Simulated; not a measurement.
# Ti2Ge2Nd2, PBEsol: a self-consistent calculation at fixed positions

Program: an electronic-structure code (development build), plane waves with its own PAW datasets. The cell matches entry 1526896 of the Crystallography Open Database, at 0.984 times its volume per atom.

## Input

Lengths are in Å, energies in eV and positions fractional. Keys for the starting density, mixing and convergence are left out.

```yaml
crystal:
  lattice:
    - [4.08724, 0.0, 0.0]
    - [0.0, 4.08724, 0.0]
    - [0.0, 0.0, 7.792607]
  atoms:
    - { symbol: Ti, position: [0.75, 0.25, 0.0] }
    - { symbol: Ti, position: [0.25, 0.75, 0.0] }
    - { symbol: Ge, position: [0.25, 0.25, 0.225] }
    - { symbol: Ge, position: [0.75, 0.75, 0.775] }
    - { symbol: Nd, position: [0.25, 0.25, 0.652] }
    - { symbol: Nd, position: [0.75, 0.75, 0.348] }
kpoints:
  mp_grid: { grid: [5, 5, 3], shift: [0.0, 0.0, 0.0] }
magnetization:
  spin_polarized: false
scf:
  occupations: { method: fermi_dirac }
  lower_state_search: "off"
hamiltonian:
  pseudopotentials: { kind: paw }
  xc: pbesol
basis:
  ecutwfc: 420
```

## Result

- Free energy: -27927.1847 eV per cell, -4654.5308 eV per atom (its zero depends on the PAW datasets)
- Energy extrapolated to zero smearing: -27926.5627 eV per cell
- Valence electrons: 80
- k-points at the start of the run: 12
- Spin: not polarised

Electrons near each atom are the smooth valence density's integral over a sphere (radii in Å: Ti 1.40, Ge 1.40, Nd 1.40). The spheres may overlap, only waves up to 11 Å⁻¹ are summed, and the values aren't ionic charges.

| Atom | Electrons |
|---|---|
| Ti 1 | 10.94 |
| Ti 2 | 10.94 |
| Ge 3 | 13.16 |
| Ge 4 | 13.16 |
| Nd 5 | 11.57 |
| Nd 6 | 11.57 |

Long-wave Fourier components of the smooth valence density, as its integral over the cell times exp(-iG·r), in electrons:

| h k l | d, Å | Re | Im |
|---|---|---|---|
| 0 0 1 | 7.793 | 12.0 | 0.00 |
| 0 0 2 | 3.896 | -9.51 | 0.00 |
| 0 1 1 | 3.620 | -8.02 | 0.00 |
| 0 1 -1 | 3.620 | 8.02 | 0.00 |
| 1 0 1 | 3.620 | -8.02 | 0.00 |
| 1 0 -1 | 3.620 | 8.02 | 0.00 |
| 1 1 0 | 2.890 | -17.4 | 0.00 |
| 1 -1 0 | 2.890 | 17.4 | 0.00 |
| 0 1 2 | 2.820 | -17.0 | 0.00 |
| 0 1 -2 | 2.820 | 17.0 | 0.00 |
| 1 0 2 | 2.820 | -17.0 | 0.00 |
| 1 0 -2 | 2.820 | 17.0 | 0.00 |
| 1 1 1 | 2.710 | 17.0 | 0.00 |
| 1 1 -1 | 2.710 | 17.0 | 0.00 |

This state isn't known to be the ground state.
